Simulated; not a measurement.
# RhAl2W, a composed functional: a self-consistent calculation at fixed positions

Program: an electronic-structure code (development build), plane waves with its own PAW datasets. The cell is a known structure type with other elements put in, then strained and with its atoms displaced. It was generated, and needn't be a real material.

## Input

Lengths are in Å, energies in eV and positions fractional. Keys for the starting density, mixing and convergence are left out.

```yaml
crystal:
  lattice:
    - [-0.043203, 3.041399, 3.17675]
    - [3.033609, 0.00941, 3.124137]
    - [3.077063, 3.03224, -0.034044]
  atoms:
    - { symbol: Rh, position: [0.536973, 0.491339, 0.53203] }
    - { symbol: Al, position: [0.303241, 0.256062, 0.241818] }
    - { symbol: Al, position: [0.811885, 0.763612, 0.686025] }
    - { symbol: W, position: [0.955379, 0.904391, 0.062111] }
kpoints:
  mp_grid: { grid: [5, 5, 5], shift: [0.5, 0.5, 0.5] }
magnetization:
  spin_polarized: false
scf:
  occupations: { method: fermi_dirac, width: 0.0961 }
  lower_state_search: "off"
hamiltonian:
  pseudopotentials: { kind: paw }
  xc:
    exchange: { pbe: { weight: 1.0, kappa: 0.972, mu: 0.1612 } }
    correlation: { pbe: { weight: 1.0, beta: 0.0887 } }
basis:
  ecutwfc: 420
```

## Result

- Free energy: -17697.8036 eV per cell, -4424.4509 eV per atom (its zero depends on the PAW datasets)
- Energy extrapolated to zero smearing: -17697.7508 eV per cell
- Valence electrons: 37
- k-points at the start of the run: 63
- Spin: not polarised

Electrons near each atom are the smooth valence density's integral over a sphere (radii in Å: Rh 1.40, Al 1.40, W 1.40). The spheres may overlap, only waves up to 11 Å⁻¹ are summed, and the values aren't ionic charges.

| Atom | Electrons |
|---|---|
| Rh 1 | 16.45 |
| Al 2 | 2.75 |
| Al 3 | 2.84 |
| W 4 | 12.84 |

Long-wave Fourier components of the smooth valence density, as its integral over the cell times exp(-iG·r), in electrons:

| h k l | d, Å | Re | Im |
|---|---|---|---|
| 1 0 0 | 3.608 | -3.34 | 5.34 |
| 0 0 1 | 3.594 | -4.14 | -1.07 |
| 1 1 1 | 3.543 | -3.32 | 8.64 |
| 0 1 0 | 3.529 | -4.87 | 4.35 |
| 1 1 0 | 3.167 | 14.8 | 4.85 |
| 0 1 1 | 3.076 | 17.0 | -0.23 |
| 1 0 1 | 3.032 | 16.1 | -5.23 |
| 1 0 -1 | 2.238 | 11.4 | 2.74 |
| 2 1 1 | 2.197 | 9.44 | -1.06 |
| 0 1 -1 | 2.183 | 9.61 | 5.70 |
| 1 2 1 | 2.176 | 9.05 | 1.68 |
| 1 1 2 | 2.160 | 10.4 | -3.62 |
| 1 -1 0 | 2.159 | 11.2 | -3.45 |
| 2 1 0 | 1.915 | -4.19 | 5.81 |

This state isn't known to be the ground state.
